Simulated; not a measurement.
# NaBiK2Cl6, a composed functional: a self-consistent calculation at fixed positions

Program: an electronic-structure code (development build), plane waves with its own PAW datasets. The cell is a known structure type with other elements put in, at an estimated volume, with no exact symmetry. It was generated, and needn't be a real material.

## Input

Lengths are in Å, energies in eV and positions fractional. Keys for the starting density, mixing and convergence are left out.

```yaml
crystal:
  lattice:
    - [0.00247868, 5.21434095, 5.27832721]
    - [5.27653431, -0.17310168, 5.45390657]
    - [5.17424659, 5.28763258, -0.07081295]
  atoms:
    - { symbol: Na, position: [0.98216, 0.019784, 0.014625] }
    - { symbol: Bi, position: [0.523369, 0.490427, 0.48911] }
    - { symbol: K, position: [0.248269, 0.239758, 0.253819] }
    - { symbol: K, position: [0.745274, 0.76967, 0.742389] }
    - { symbol: Cl, position: [0.746762, 0.23359, 0.273083] }
    - { symbol: Cl, position: [0.237903, 0.751155, 0.267184] }
    - { symbol: Cl, position: [0.254082, 0.736663, 0.771392] }
    - { symbol: Cl, position: [0.780388, 0.237935, 0.73325] }
    - { symbol: Cl, position: [0.244969, 0.250139, 0.743987] }
    - { symbol: Cl, position: [0.743459, 0.774571, 0.222789] }
kpoints:
  mp_grid: { grid: [3, 3, 3], shift: [0.5, 0.0, 0.0] }
magnetization:
  spin_polarized: false
scf:
  occupations: { method: fermi_dirac }
  lower_state_search: "off"
hamiltonian:
  pseudopotentials: { kind: paw }
  xc: { exchange: { rpbe: 0.74, b88: 0.26 }, correlation: lyp }
basis:
  ecutwfc: 420
```

## Result

- Free energy: -23503.2997 eV per cell, -2350.3300 eV per atom (its zero depends on the PAW datasets)
- Energy extrapolated to zero smearing: -23503.2997 eV per cell
- Valence electrons: 84
- k-points at the start of the run: 14
- Spin: not polarised

Electrons near each atom are the smooth valence density's integral over a sphere (radii in Å: Na 1.40, Bi 1.40, K 1.40, Cl 1.28). The spheres may overlap, only waves up to 11 Å⁻¹ are summed, and the values aren't ionic charges.

| Atom | Electrons |
|---|---|
| Na 1 | 8.42 |
| Bi 2 | 12.60 |
| K 3 | 7.76 |
| K 4 | 7.76 |
| Cl 5 | 6.30 |
| Cl 6 | 6.22 |
| Cl 7 | 6.22 |
| Cl 8 | 6.24 |
| Cl 9 | 6.21 |
| Cl 10 | 6.22 |

Long-wave Fourier components of the smooth valence density, as its integral over the cell times exp(-iG·r), in electrons:

| h k l | d, Å | Re | Im |
|---|---|---|---|
| 0 1 0 | 6.314 | -1.34 | -1.73 |
| 0 0 1 | 6.153 | -5.29 | -1.39 |
| 1 1 1 | 6.050 | -4.69 | -0.57 |
| 1 0 0 | 6.047 | -2.94 | 2.45 |
| 1 1 0 | 5.396 | 16.8 | 0.29 |
| 1 0 1 | 5.333 | 16.6 | -0.55 |
| 0 1 1 | 5.223 | 16.3 | 1.24 |
| 0 1 -1 | 3.883 | 19.4 | 2.74 |
| 1 2 1 | 3.789 | 19.1 | -1.76 |
| 1 -1 0 | 3.766 | 19.0 | 3.11 |
| 1 0 -1 | 3.718 | 18.7 | -1.58 |
| 2 1 1 | 3.709 | 19.2 | -1.87 |
| 1 1 2 | 3.698 | 19.1 | 2.68 |
| 1 2 0 | 3.306 | -4.98 | -0.47 |

This state isn't known to be the ground state.
